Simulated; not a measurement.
# Er2Ni2Ho4, PBEsol: a self-consistent calculation at fixed positions

Program: an electronic-structure code (development build), plane waves with its own PAW datasets. The cell is disordered. It was generated, and needn't be a real material.

## Input

Lengths are in Å, energies in eV and positions fractional. Keys for the starting density, mixing and convergence are left out.

```yaml
crystal:
  lattice:
    - [4.770695, -0.772177, 0.209279]
    - [0.344274, 7.096912, 0.239391]
    - [-0.252894, 1.503056, 6.228932]
  atoms:
    - { symbol: Er, position: [0.734149, 0.525864, 0.792279] }
    - { symbol: Er, position: [0.579322, 0.949749, 0.714469] }
    - { symbol: Ni, position: [0.26077, 0.967128, 0.185663] }
    - { symbol: Ni, position: [0.686121, 0.147106, 0.034196] }
    - { symbol: Ho, position: [0.741537, 0.789605, 0.322394] }
    - { symbol: Ho, position: [0.794783, 0.338542, 0.376629] }
    - { symbol: Ho, position: [0.259347, 0.607107, 0.069495] }
    - { symbol: Ho, position: [0.183417, 0.242556, 0.795774] }
kpoints:
  mp_grid: { grid: [4, 3, 3], shift: [0.5, 0.0, 0.0] }
magnetization:
  spin_polarized: false
scf:
  occupations: { method: fermi_dirac, width: 0.0291 }
hamiltonian:
  pseudopotentials: { kind: paw }
  xc: pbesol
basis:
  ecutwfc: 420
```

## Result

- Free energy: -80373.7649 eV per cell, -10046.7206 eV per atom (its zero depends on the PAW datasets)
- Energy extrapolated to zero smearing: -80373.4602 eV per cell
- Valence electrons: 164
- k-points at the start of the run: 18
- Spin: not polarised

Electrons near each atom are the smooth valence density's integral over a sphere (radii in Å: Er 1.40, Ni 1.38, Ho 1.40). The spheres may overlap, only waves up to 11 Å⁻¹ are summed, and the values aren't ionic charges.

| Atom | Electrons |
|---|---|
| Er 1 | 20.23 |
| Er 2 | 20.12 |
| Ni 3 | 17.45 |
| Ni 4 | 17.62 |
| Ho 5 | 19.09 |
| Ho 6 | 19.03 |
| Ho 7 | 19.07 |
| Ho 8 | 19.08 |

Long-wave Fourier components of the smooth valence density, as its integral over the cell times exp(-iG·r), in electrons:

| h k l | d, Å | Re | Im |
|---|---|---|---|
| 0 1 0 | 6.818 | 6.87 | -5.47 |
| 0 0 1 | 6.184 | 24.5 | -0.76 |
| 0 1 1 | 5.330 | 17.9 | -11.8 |
| 1 0 0 | 4.808 | -15.3 | 26.4 |
| 1 -1 0 | 4.139 | -20.9 | 4.32 |
| 0 1 -1 | 4.078 | -16.5 | 4.05 |
| 1 0 -1 | 3.805 | -2.15 | -15.9 |
| 1 0 1 | 3.786 | -8.08 | -34.7 |
| 1 1 0 | 3.748 | -15.9 | -19.3 |
| 1 -1 -1 | 3.734 | -4.29 | -9.53 |
| 1 1 1 | 3.425 | 23.1 | -13.7 |
| 0 2 0 | 3.409 | 5.93 | 0.61 |
| 0 2 1 | 3.385 | 20.4 | -24.3 |
| 1 -1 1 | 3.205 | -18.6 | 18.0 |

This state isn't known to be the ground state.
